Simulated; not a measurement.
# TlLa3, a composed functional: a self-consistent calculation at fixed positions

Program: an electronic-structure code (development build), plane waves with its own PAW datasets. The cell is strained, with displaced atoms. It was generated, and needn't be a real material.

## Input

Lengths are in Å, energies in eV and positions fractional. Keys for the starting density, mixing and convergence are left out.

```yaml
crystal:
  lattice:
    - [4.997013, -0.008954, -0.002275]
    - [-0.008954, 5.00489, -0.044178]
    - [-0.002275, -0.044178, 4.996309]
  atoms:
    - { symbol: Tl, position: [0.028473, 0.015488, 0.983654] }
    - { symbol: La, position: [0.992904, 0.498379, 0.453992] }
    - { symbol: La, position: [0.489945, 0.998363, 0.548149] }
    - { symbol: La, position: [0.442724, 0.564614, 0.030521] }
kpoints:
  mp_grid: { grid: [4, 4, 4], shift: [0.0, 0.5, 0.5] }
magnetization:
  spin_polarized: false
scf:
  occupations: { method: cold, width: 0.095 }
  lower_state_search: "off"
hamiltonian:
  pseudopotentials: { kind: paw }
  xc:
    exchange: { pbe: { weight: 1.0, kappa: 0.853, mu: 0.1269 } }
    correlation: pbe
basis:
  ecutwfc: 420
```

## Result

- Free energy: -29750.4490 eV per cell, -7437.6123 eV per atom (its zero depends on the PAW datasets)
- Energy extrapolated to zero smearing: -29750.4496 eV per cell
- Valence electrons: 46
- k-points at the start of the run: 32
- Spin: not polarised

Electrons near each atom are the smooth valence density's integral over a sphere (radii in Å: Tl 1.40, La 1.40). The spheres may overlap, only waves up to 11 Å⁻¹ are summed, and the values aren't ionic charges.

| Atom | Electrons |
|---|---|
| Tl 1 | 11.42 |
| La 2 | 8.32 |
| La 3 | 8.32 |
| La 4 | 8.37 |

Long-wave Fourier components of the smooth valence density, as its integral over the cell times exp(-iG·r), in electrons:

| h k l | d, Å | Re | Im |
|---|---|---|---|
| 0 1 0 | 5.004 | 3.38 | 1.94 |
| 1 0 0 | 4.997 | 3.15 | -4.59 |
| 0 0 1 | 4.996 | 3.28 | -0.28 |
| 0 1 -1 | 3.567 | 3.06 | -3.56 |
| 1 -1 0 | 3.542 | 1.60 | 2.46 |
| 1 0 -1 | 3.535 | 3.34 | -1.85 |
| 1 0 1 | 3.531 | 3.23 | -4.31 |
| 1 1 0 | 3.530 | 2.81 | -3.07 |
| 0 1 1 | 3.505 | 3.92 | 5.79 |
| 1 -1 1 | 2.906 | 16.9 | 2.40 |
| 1 1 -1 | 2.901 | 16.8 | -1.41 |
| 1 -1 -1 | 2.874 | 15.4 | 2.11 |
| 1 1 1 | 2.865 | 16.9 | -1.59 |
| 0 2 0 | 2.502 | 12.7 | -2.96 |

This state isn't known to be the ground state.
